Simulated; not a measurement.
# Te6Nb2, a composed functional: a self-consistent calculation at fixed positions

Program: an electronic-structure code (development build), plane waves with its own PAW datasets. The cell is a known structure type with other elements put in, at an estimated volume. It was generated, and needn't be a real material.

## Input

Lengths are in Å, energies in eV and positions fractional. Keys for the starting density, mixing and convergence are left out.

```yaml
crystal:
  lattice:
    - [6.641261, 0.0, 0.0]
    - [0.0, 5.319463, 0.0]
    - [0.0, 0.0, 5.769151]
  atoms:
    - { symbol: Te, position: [0.0, 0.25, 0.6631] }
    - { symbol: Te, position: [0.5, 0.25, 0.6631] }
    - { symbol: Te, position: [0.5, 0.75, 0.3369] }
    - { symbol: Te, position: [0.0, 0.75, 0.3369] }
    - { symbol: Te, position: [0.25, 0.75, 0.8277] }
    - { symbol: Te, position: [0.75, 0.25, 0.1723] }
    - { symbol: Nb, position: [0.25, 0.25, 0.1687] }
    - { symbol: Nb, position: [0.75, 0.75, 0.8313] }
kpoints:
  mp_grid: { grid: [2, 2, 2], shift: [0, 0, 0] }
magnetization:
  spin_polarized: false
scf:
  occupations: { method: fermi_dirac }
hamiltonian:
  pseudopotentials: { kind: paw }
  xc: { preset: r2scan0, exx: 0.167 }
basis:
  ecutwfc: 500
```

## Result

The hybrid ran on the mesh above. Its free energy and density were then corrected to a 3×4×3 mesh, by adding the change that an r2SCAN run showed between the two meshes.

- Free energy: -51090.2734 eV per cell, -6386.2842 eV per atom (its zero depends on the PAW datasets)
- Valence electrons: 122
- k-points at the start of the run: 8
- Spin: not polarised

Electrons near each atom are the smooth valence density's integral over a sphere (radii in Å: Te 1.40, Nb 1.40). The spheres may overlap, only waves up to 11 Å⁻¹ are summed, and the values aren't ionic charges.

| Atom | Electrons |
|---|---|
| Te 1 | 14.02 |
| Te 2 | 14.02 |
| Te 3 | 14.02 |
| Te 4 | 14.02 |
| Te 5 | 14.04 |
| Te 6 | 14.04 |
| Nb 7 | 10.85 |
| Nb 8 | 10.85 |

Long-wave Fourier components of the smooth valence density, as its integral over the cell times exp(-iG·r), in electrons:

| h k l | d, Å | Re | Im |
|---|---|---|---|
| 0 0 1 | 5.769 | -4.99 | 0.00 |
| 1 0 1 | 4.355 | 5.31 | 0.00 |
| 1 0 -1 | 4.355 | -5.31 | 0.00 |
| 1 1 0 | 4.152 | 5.83 | 0.00 |
| 1 -1 0 | 4.152 | -5.83 | 0.00 |
| 0 1 1 | 3.911 | 3.95 | 0.00 |
| 0 1 -1 | 3.911 | -3.95 | 0.00 |
| 1 1 1 | 3.370 | 2.33 | 0.00 |
| 1 1 -1 | 3.370 | 2.33 | 0.00 |
| 1 -1 1 | 3.370 | -2.33 | 0.00 |
| 1 -1 -1 | 3.370 | -2.33 | 0.00 |
| 2 0 0 | 3.321 | 5.59 | 0.00 |
| 0 0 2 | 2.885 | -33.4 | 0.00 |
| 2 0 1 | 2.878 | -33.3 | 0.00 |

This state isn't known to be the ground state.
